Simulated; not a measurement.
# MnNbF6, PBE +U: a self-consistent calculation at fixed positions

Program: an electronic-structure code (development build), plane waves with its own PAW datasets. The cell matches entry 1507759 of the Crystallography Open Database, at 0.971 times its volume per atom.

## Input

Lengths are in Å, energies in eV and positions fractional. Keys for the starting density, mixing and convergence are left out.

```yaml
crystal:
  lattice:
    - [2.66610707, 1.53928199, 4.75262178]
    - [-2.66610707, 1.53928199, 4.75262178]
    - [0.0, -3.07855408, 4.75262178]
  atoms:
    - { symbol: Mn, position: [0.5, 0.5, 0.5] }
    - { symbol: Nb, position: [0.0, 0.0, 0.0] }
    - { symbol: F, position: [0.3427, 0.1392, 0.7608] }
    - { symbol: F, position: [0.7608, 0.3427, 0.1392] }
    - { symbol: F, position: [0.1392, 0.7608, 0.3427] }
    - { symbol: F, position: [0.6573, 0.8608, 0.2392] }
    - { symbol: F, position: [0.2392, 0.6573, 0.8608] }
    - { symbol: F, position: [0.8608, 0.2392, 0.6573] }
kpoints:
  mp_grid: { grid: [4, 4, 4], shift: [0.0, 0.0, 0.0] }
magnetization:
  spin_polarized: true
scf:
  occupations: { method: fermi_dirac }
hamiltonian:
  pseudopotentials: { kind: paw }
  xc: pbe
  hubbard:
    projectors: atomic
    sites:
      - { species: Mn, l: d, u_eff: 1.4 }
      - { species: Nb, l: d, u_eff: 3.2 }
basis:
  ecutwfc: 420
```

## Result

- Free energy: -13302.6813 eV per cell, -1662.8352 eV per atom (its zero depends on the PAW datasets)
- Energy extrapolated to zero smearing: -13302.6799 eV per cell
- Valence electrons: 70
- k-points at the start of the run: 36 (the crystal's symmetry wasn't imposed)
- Spin: collinear
- Total spin moment of the cell: about 4.0 μB

Electrons near each atom are the smooth valence density's integral over a sphere (radii in Å: Mn 1.40, Nb 1.40, F 0.96). The spheres may overlap, only waves up to 11 Å⁻¹ are summed, and the values aren't ionic charges. The spin moments are the program's own, from other spheres that don't overlap.

| Atom | Electrons | Spin moment, μB |
|---|---|---|
| Mn 1 | 14.17 | 4.17 |
| Nb 2 | 12.04 | -0.44 |
| F 3 | 6.77 | 0.02 |
| F 4 | 6.77 | 0.02 |
| F 5 | 6.77 | 0.00 |
| F 6 | 6.77 | 0.02 |
| F 7 | 6.77 | 0.02 |
| F 8 | 6.77 | 0.00 |

Long-wave Fourier components of the smooth valence density, as the integral over the cell of the density times exp(-iG·r), in electrons:

| h k l | d, Å | Re | Im |
|---|---|---|---|
| 1 1 1 | 4.753 | -1.28 | 0.00 |
| 0 0 1 | 4.393 | -1.20 | 0.00 |
| 0 1 0 | 4.393 | -1.14 | 0.00 |
| 1 0 0 | 4.393 | -1.18 | 0.00 |
| 1 1 0 | 3.876 | 27.3 | 0.00 |
| 0 1 1 | 3.876 | 27.3 | 0.00 |
| 1 0 1 | 3.876 | 27.2 | 0.00 |
| 1 2 1 | 2.822 | 10.0 | 0.00 |
| 2 1 1 | 2.822 | 9.83 | 0.00 |
| 1 1 2 | 2.822 | 9.79 | 0.00 |
| 0 1 -1 | 2.666 | 2.11 | 0.00 |
| 1 0 -1 | 2.666 | 2.04 | 0.00 |
| 1 -1 0 | 2.666 | 2.11 | 0.00 |
| 2 2 1 | 2.426 | -4.68 | 0.00 |

This state isn't known to be the ground state.
